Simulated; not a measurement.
# SBr2, HSE06: a self-consistent calculation at fixed positions

Program: an electronic-structure code (development build), plane waves with its own PAW datasets. The cell is a known structure type with other elements put in, at an estimated volume. It was generated, and needn't be a real material.

## Input

Lengths are in Å, energies in eV and positions fractional. Keys for the starting density, mixing and convergence are left out.

```yaml
crystal:
  lattice:
    - [3.823441, 0.0, 0.0]
    - [-1.91172, 3.3112, 0.0]
    - [0.0, -2.207463, 6.233825]
  atoms:
    - { symbol: S, position: [0.0, 0.0, 0.0] }
    - { symbol: Br, position: [0.25, 0.5, 0.75] }
    - { symbol: Br, position: [0.75, 0.5, 0.25] }
kpoints:
  mp_grid: { grid: [3, 4, 2], shift: [0, 0, 0] }
magnetization:
  spin_polarized: false
scf:
  occupations: { method: fermi_dirac }
hamiltonian:
  pseudopotentials: { kind: paw }
  xc: hse06
basis:
  ecutwfc: 420
```

## Result

The hybrid ran on the mesh above. Its free energy and density were then corrected to a 6×6×3 mesh, by adding the change that a PBE run showed between the two meshes.

- Free energy: -6469.5639 eV per cell, -2156.5213 eV per atom (its zero depends on the PAW datasets)
- Valence electrons: 20
- k-points at the start of the run: 14
- Spin: not polarised

Electrons near each atom are the smooth valence density's integral over a sphere (radii in Å: S 1.32, Br 1.40). The spheres may overlap, only waves up to 11 Å⁻¹ are summed, and the values aren't ionic charges.

| Atom | Electrons |
|---|---|
| S 1 | 4.89 |
| Br 2 | 5.92 |
| Br 3 | 5.92 |

Long-wave Fourier components of the smooth valence density, as its integral over the cell times exp(-iG·r), in electrons:

| h k l | d, Å | Re | Im |
|---|---|---|---|
| 0 0 1 | 6.234 | 4.82 | 0.00 |
| 0 1 -1 | 3.260 | 2.80 | 0.00 |
| 1 0 0 | 3.260 | 2.79 | 0.00 |
| 1 -1 0 | 3.260 | 2.79 | 0.00 |
| 0 1 0 | 3.121 | -3.37 | 0.00 |
| 1 0 -1 | 3.121 | -3.35 | 0.00 |
| 1 -1 1 | 3.121 | -3.35 | 0.00 |
| 0 0 2 | 3.117 | -3.36 | 0.00 |
| 0 1 -2 | 2.702 | 6.47 | 0.00 |
| 1 0 1 | 2.702 | 6.49 | 0.00 |
| 1 -1 -1 | 2.702 | 6.46 | 0.00 |
| 0 1 1 | 2.479 | 1.58 | 0.00 |
| 1 0 -2 | 2.479 | 1.57 | 0.00 |
| 1 -1 2 | 2.479 | 1.59 | 0.00 |

This state isn't known to be the ground state.
